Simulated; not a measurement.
# I6B2, RPBE: a self-consistent calculation at fixed positions

Program: an electronic-structure code (development build), plane waves with its own PAW datasets. The cell is disordered. It was generated, and needn't be a real material.

## Input

Lengths are in Å, energies in eV and positions fractional. Keys for the starting density, mixing and convergence are left out.

```yaml
crystal:
  lattice:
    - [6.536542, -0.530764, 1.230096]
    - [0.503567, 6.992424, -0.849596]
    - [0.172492, 1.366698, 7.042792]
  atoms:
    - { symbol: I, position: [0.163706, 0.89542, 0.177634] }
    - { symbol: I, position: [0.890228, 0.278796, 0.896206] }
    - { symbol: I, position: [0.333425, 0.386818, 0.218125] }
    - { symbol: I, position: [0.394618, 0.105534, 0.697137] }
    - { symbol: I, position: [0.694494, 0.781429, 0.008855] }
    - { symbol: I, position: [0.794062, 0.441734, 0.42294] }
    - { symbol: B, position: [0.413698, 0.582988, 0.73035] }
    - { symbol: B, position: [0.802417, 0.874919, 0.551228] }
kpoints:
  mp_grid: { grid: [3, 3, 3], shift: [0.0, 0.0, 0.0] }
magnetization:
  spin_polarized: false
scf:
  occupations: { method: cold, width: 0.0176 }
  lower_state_search: "off"
hamiltonian:
  pseudopotentials: { kind: paw }
  xc: rpbe
basis:
  ecutwfc: 420
```

## Result

- Free energy: -45435.4765 eV per cell, -5679.4346 eV per atom (its zero depends on the PAW datasets)
- Energy extrapolated to zero smearing: -45435.4766 eV per cell
- Valence electrons: 108
- k-points at the start of the run: 14
- Spin: not polarised

Electrons near each atom are the smooth valence density's integral over a sphere (radii in Å: I 1.40, B 1.15). The spheres may overlap, only waves up to 11 Å⁻¹ are summed, and the values aren't ionic charges.

| Atom | Electrons |
|---|---|
| I 1 | 14.91 |
| I 2 | 14.92 |
| I 3 | 14.89 |
| I 4 | 14.93 |
| I 5 | 14.90 |
| I 6 | 14.90 |
| B 7 | 1.78 |
| B 8 | 1.81 |

Long-wave Fourier components of the smooth valence density, as its integral over the cell times exp(-iG·r), in electrons:

| h k l | d, Å | Re | Im |
|---|---|---|---|
| 0 1 0 | 7.036 | -1.80 | -12.6 |
| 0 0 1 | 7.024 | 16.0 | -9.68 |
| 1 0 0 | 6.545 | -2.29 | 4.01 |
| 1 0 1 | 5.326 | -7.17 | -4.90 |
| 0 1 1 | 5.181 | 22.4 | 24.3 |
| 1 -1 0 | 4.905 | 3.73 | -14.8 |
| 0 1 -1 | 4.784 | -1.91 | -3.46 |
| 1 1 0 | 4.686 | -7.90 | -16.9 |
| 1 0 -1 | 4.386 | 16.7 | 7.71 |
| 1 1 1 | 4.295 | 9.19 | -15.7 |
| 1 -1 1 | 4.200 | 4.32 | 5.50 |
| 1 -1 -1 | 3.864 | 16.8 | 34.0 |
| 1 1 -1 | 3.595 | -6.95 | 13.4 |
| 0 2 0 | 3.518 | -4.66 | 27.4 |

This state isn't known to be the ground state.
